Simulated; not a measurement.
# Pb2Sr6O2, RPBE with spin-orbit coupling: a self-consistent calculation at fixed positions

Program: an electronic-structure code (development build), plane waves with its own PAW datasets. The cell is strained, with displaced atoms. It was generated, and needn't be a real material.

## Input

Lengths are in Å, energies in eV and positions fractional. Keys for the starting density, mixing and convergence are left out.

```yaml
crystal:
  lattice:
    - [4.97902, 0.015915, -4.911733]
    - [0.029229, 4.975249, 0.013314]
    - [4.969849, 0.042543, 4.902562]
  atoms:
    - { symbol: Pb, position: [0.998951, 0.513208, 0.502164] }
    - { symbol: Pb, position: [0.485943, 0.498197, 0.995311] }
    - { symbol: Sr, position: [0.252702, 0.976179, 0.25378] }
    - { symbol: Sr, position: [0.736831, 0.97972, 0.753582] }
    - { symbol: Sr, position: [0.018373, 0.485286, 0.994671] }
    - { symbol: Sr, position: [0.4842, 0.511946, 0.502331] }
    - { symbol: Sr, position: [0.254009, 0.969632, 0.752867] }
    - { symbol: Sr, position: [0.734838, 0.017898, 0.244764] }
    - { symbol: O, position: [0.013437, 0.018007, 0.005399] }
    - { symbol: O, position: [0.493355, 0.019075, 0.517546] }
kpoints:
  mp_grid: { grid: [3, 4, 3], shift: [0.5, 0.5, 0.5] }
magnetization:
  noncollinear: true
  spin_orbit: true
scf:
  occupations: { method: methfessel_paxton, width: 0.1729 }
hamiltonian:
  pseudopotentials: { kind: paw_fr }
  xc: rpbe
basis:
  ecutwfc: 420
```

## Result

- Free energy: -46375.9114 eV per cell, -4637.5911 eV per atom (its zero depends on the PAW datasets)
- Energy extrapolated to zero smearing: -46375.9123 eV per cell
- Valence electrons: 100
- k-points at the start of the run: 18
- Spin: spinor wavefunctions, with every site's spin moment under 0.01 μB

Electrons near each atom are the smooth valence density's integral over a sphere (radii in Å: Pb 1.40, Sr 1.40, O 0.95). The spheres may overlap, only waves up to 11 Å⁻¹ are summed, and the values aren't ionic charges.

| Atom | Electrons |
|---|---|
| Pb 1 | 12.25 |
| Pb 2 | 12.29 |
| Sr 3 | 8.18 |
| Sr 4 | 8.16 |
| Sr 5 | 8.19 |
| Sr 6 | 8.17 |
| Sr 7 | 8.23 |
| Sr 8 | 8.13 |
| O 9 | 5.69 |
| O 10 | 5.72 |

Long-wave Fourier components of the smooth valence density, as the integral over the cell of the density times exp(-iG·r), in electrons:

| h k l | d, Å | Re | Im |
|---|---|---|---|
| 1 0 0 | 6.993 | -1.78 | -3.63 |
| 0 0 1 | 6.980 | 0.44 | 1.40 |
| 0 1 0 | 4.975 | 2.82 | 1.90 |
| 1 0 1 | 4.974 | 3.02 | -1.80 |
| 1 0 -1 | 4.907 | 2.91 | -0.16 |
| 0 1 1 | 4.075 | -1.38 | -2.31 |
| 1 1 0 | 4.062 | 0.57 | 1.35 |
| 1 -1 0 | 4.045 | -3.25 | 1.59 |
| 0 1 -1 | 4.028 | 1.99 | -1.60 |
| 1 1 1 | 3.538 | 16.4 | -2.62 |
| 1 -1 -1 | 3.503 | 16.7 | 2.51 |
| 1 -1 1 | 3.497 | 16.4 | 3.32 |
| 2 0 0 | 3.497 | 16.3 | -0.42 |
| 0 0 2 | 3.490 | 16.4 | -0.63 |

This state isn't known to be the ground state.
